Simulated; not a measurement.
# TbBAu3, r2SCAN: a self-consistent calculation at fixed positions

Program: an electronic-structure code (development build), plane waves with its own PAW datasets. The cell is a known structure type with other elements put in, then strained and with its atoms displaced. It was generated, and needn't be a real material.

## Input

Lengths are in Å, energies in eV and positions fractional. Keys for the starting density, mixing and convergence are left out.

```yaml
crystal:
  lattice:
    - [4.222884, 0.027224, 0.062384]
    - [0.027224, 4.353868, 0.038761]
    - [0.062384, 0.038761, 4.187852]
  atoms:
    - { symbol: Tb, position: [0.043623, 0.024663, 0.018452], spin: 6.0 }
    - { symbol: B, position: [0.501264, 0.530915, 0.483761] }
    - { symbol: Au, position: [0.992122, 0.51663, 0.501376] }
    - { symbol: Au, position: [0.468425, 0.015174, 0.474229] }
    - { symbol: Au, position: [0.54754, 0.542359, 0.053438] }
kpoints:
  mp_grid: { grid: [4, 4, 4], shift: [0.5, 0.0, 0.5] }
magnetization:
  spin_polarized: true
scf:
  occupations: { method: fermi_dirac }
hamiltonian:
  pseudopotentials: { kind: paw }
  xc: r2scan
basis:
  ecutwfc: 500
```

## Result

- Free energy: -49602.9961 eV per cell, -9920.5992 eV per atom (its zero depends on the PAW datasets)
- Energy extrapolated to zero smearing: -49602.9508 eV per cell
- Valence electrons: 79
- k-points at the start of the run: 32
- Spin: collinear
- Total spin moment of the cell: about 6.0 μB

Electrons near each atom are the smooth valence density's integral over a sphere (radii in Å: Tb 1.40, B 1.15, Au 1.40). The spheres may overlap, only waves up to 11 Å⁻¹ are summed, and the values aren't ionic charges. The spin moments are the program's own, from other spheres that don't overlap.

| Atom | Electrons | Spin moment, μB |
|---|---|---|
| Tb 1 | 16.90 | 5.89 |
| B 2 | 3.82 | -0.01 |
| Au 3 | 18.33 | 0.00 |
| Au 4 | 18.29 | -0.01 |
| Au 5 | 18.48 | 0.00 |

Long-wave Fourier components of the smooth valence density, as its integral over the cell times exp(-iG·r), in electrons:

| h k l | d, Å | Re | Im |
|---|---|---|---|
| 0 1 0 | 4.353 | -2.15 | 2.23 |
| 1 0 0 | 4.221 | -2.06 | -1.73 |
| 0 0 1 | 4.186 | -3.17 | -8.92 |
| 1 1 0 | 3.049 | -1.71 | -12.1 |
| 0 1 1 | 3.045 | 2.79 | 1.35 |
| 1 0 1 | 3.017 | 1.83 | 6.42 |
| 1 -1 0 | 3.012 | 1.66 | -6.75 |
| 0 1 -1 | 2.991 | 1.44 | 0.22 |
| 1 0 -1 | 2.929 | 0.99 | -2.60 |
| 1 1 1 | 2.505 | 32.5 | -10.7 |
| 1 -1 1 | 2.455 | 35.2 | -0.41 |
| 1 -1 -1 | 2.435 | 36.2 | 5.51 |
| 1 1 -1 | 2.426 | 36.0 | -5.69 |
| 0 2 0 | 2.176 | 31.4 | -10.1 |

This state isn't known to be the ground state. An open f shell has many self-consistent states, and a run often ends in a higher one.
